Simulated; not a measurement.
# I2Br2Se4Mn2, PBE: a self-consistent calculation at fixed positions

Program: an electronic-structure code (development build), plane waves with its own PAW datasets. The cell is a known structure type with other elements put in, at an estimated volume. It was generated, and needn't be a real material.

## Input

Lengths are in Å, energies in eV and positions fractional. Keys for the starting density, mixing and convergence are left out.

```yaml
crystal:
  lattice:
    - [0.0, 4.02384, 0.0]
    - [6.6396, -2.01192, 0.0]
    - [0.223301, 0.0, -10.072331]
  atoms:
    - { symbol: I, position: [0.36336, 0.72672, 0.9229] }
    - { symbol: I, position: [0.63664, 0.27328, 0.0771] }
    - { symbol: Br, position: [0.29385, 0.5877, 0.31524] }
    - { symbol: Br, position: [0.70615, 0.4123, 0.68476] }
    - { symbol: Se, position: [0.07442, 0.14884, 0.74199] }
    - { symbol: Se, position: [0.92558, 0.85116, 0.25801] }
    - { symbol: Se, position: [0.3611, 0.7222, 0.55477] }
    - { symbol: Se, position: [0.6389, 0.2778, 0.44523] }
    - { symbol: Mn, position: [0.0, 0.0, 0.5] }
    - { symbol: Mn, position: [0.0, 0.0, 0.0] }
kpoints:
  mp_grid: { grid: [5, 3, 2], shift: [0.5, 0.0, 0.5] }
magnetization:
  spin_polarized: false
scf:
  occupations: { method: fermi_dirac }
  lower_state_search: "off"
hamiltonian:
  pseudopotentials: { kind: paw }
  xc: pbe
basis:
  ecutwfc: 420
```

## Result

- Free energy: -50261.4110 eV per cell, -5026.1411 eV per atom (its zero depends on the PAW datasets)
- Energy extrapolated to zero smearing: -50261.1319 eV per cell
- Valence electrons: 142
- k-points at the start of the run: 15
- Spin: not polarised

Electrons near each atom are the smooth valence density's integral over a sphere (radii in Å: I 1.40, Br 1.40, Se 1.40, Mn 1.40). The spheres may overlap, only waves up to 11 Å⁻¹ are summed, and the values aren't ionic charges.

| Atom | Electrons |
|---|---|
| I 1 | 15.03 |
| I 2 | 15.03 |
| Br 3 | 6.00 |
| Br 4 | 6.00 |
| Se 5 | 14.76 |
| Se 6 | 14.76 |
| Se 7 | 14.73 |
| Se 8 | 14.73 |
| Mn 9 | 14.01 |
| Mn 10 | 14.04 |

Long-wave Fourier components of the smooth valence density, as its integral over the cell times exp(-iG·r), in electrons:

| h k l | d, Å | Re | Im |
|---|---|---|---|
| 0 0 1 | 10.072 | -7.09 | 0.00 |
| 0 1 0 | 6.638 | 25.5 | 0.00 |
| 0 1 1 | 5.600 | 8.80 | 0.00 |
| 0 1 -1 | 5.487 | -1.49 | 0.00 |
| 0 0 2 | 5.036 | 28.5 | 0.00 |
| 0 1 2 | 4.056 | -1.19 | 0.00 |
| 0 1 -2 | 3.970 | 17.9 | 0.00 |
| 1 0 0 | 3.851 | 11.8 | 0.00 |
| 1 -1 0 | 3.851 | 11.8 | 0.00 |
| 1 0 1 | 3.605 | 19.4 | 0.00 |
| 1 -1 -1 | 3.605 | 19.4 | 0.00 |
| 1 0 -1 | 3.589 | -17.9 | 0.00 |
| 1 -1 1 | 3.589 | -17.9 | 0.00 |
| 0 0 3 | 3.357 | 0.52 | 0.00 |

This state isn't known to be the ground state.
